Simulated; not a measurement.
# HgPd, a composed functional: a self-consistent calculation at fixed positions

Program: an electronic-structure code (development build), plane waves with its own PAW datasets. The cell is strained, with displaced atoms. It was generated, and needn't be a real material.

## Input

Lengths are in Å, energies in eV and positions fractional. Keys for the starting density, mixing and convergence are left out.

```yaml
crystal:
  lattice:
    - [3.013511, 0.019056, 0.028977]
    - [0.019056, 3.160079, 0.048095]
    - [0.035451, 0.058839, 3.753236]
  atoms:
    - { symbol: Hg, position: [0.970141, 0.995946, 0.006746] }
    - { symbol: Pd, position: [0.50412, 0.49202, 0.487651] }
kpoints:
  mp_grid: { grid: [6, 6, 5], shift: [0.0, 0.5, 0.5] }
magnetization:
  spin_polarized: false
scf:
  occupations: { method: methfessel_paxton, width: 0.015 }
  lower_state_search: "off"
hamiltonian:
  pseudopotentials: { kind: paw }
  xc: { exchange: r2scan, correlation: pbesol }
basis:
  ecutwfc: 500
```

## Result

- Free energy: -20836.5562 eV per cell, -10418.2781 eV per atom (its zero depends on the PAW datasets)
- Energy extrapolated to zero smearing: -20836.5561 eV per cell
- Valence electrons: 38
- k-points at the start of the run: 90
- Spin: not polarised

Electrons near each atom are the smooth valence density's integral over a sphere (radii in Å: Hg 1.40, Pd 1.40). The spheres may overlap, only waves up to 11 Å⁻¹ are summed, and the values aren't ionic charges.

| Atom | Electrons |
|---|---|
| Hg 1 | 18.68 |
| Pd 2 | 17.27 |

Long-wave Fourier components of the smooth valence density, as its integral over the cell times exp(-iG·r), in electrons:

| h k l | d, Å | Re | Im |
|---|---|---|---|
| 0 0 1 | 3.751 | 1.08 | -1.68 |
| 0 1 0 | 3.159 | 0.87 | -0.28 |
| 1 0 0 | 3.013 | 0.59 | 2.66 |
| 0 1 1 | 2.454 | 19.9 | 1.06 |
| 0 1 -1 | 2.381 | 19.2 | 0.41 |
| 1 0 1 | 2.371 | 19.1 | 1.91 |
| 1 0 -1 | 2.328 | 18.5 | 1.25 |
| 1 1 0 | 2.193 | 17.2 | 2.09 |
| 1 -1 0 | 2.167 | 17.0 | 0.78 |
| 1 1 1 | 1.923 | 0.22 | 0.53 |
| 1 -1 -1 | 1.883 | 0.20 | 2.47 |
| 0 0 2 | 1.876 | 13.6 | 0.45 |
| 1 -1 1 | 1.871 | 0.21 | 0.82 |
| 1 1 -1 | 1.865 | 0.04 | 2.11 |

This state isn't known to be the ground state.
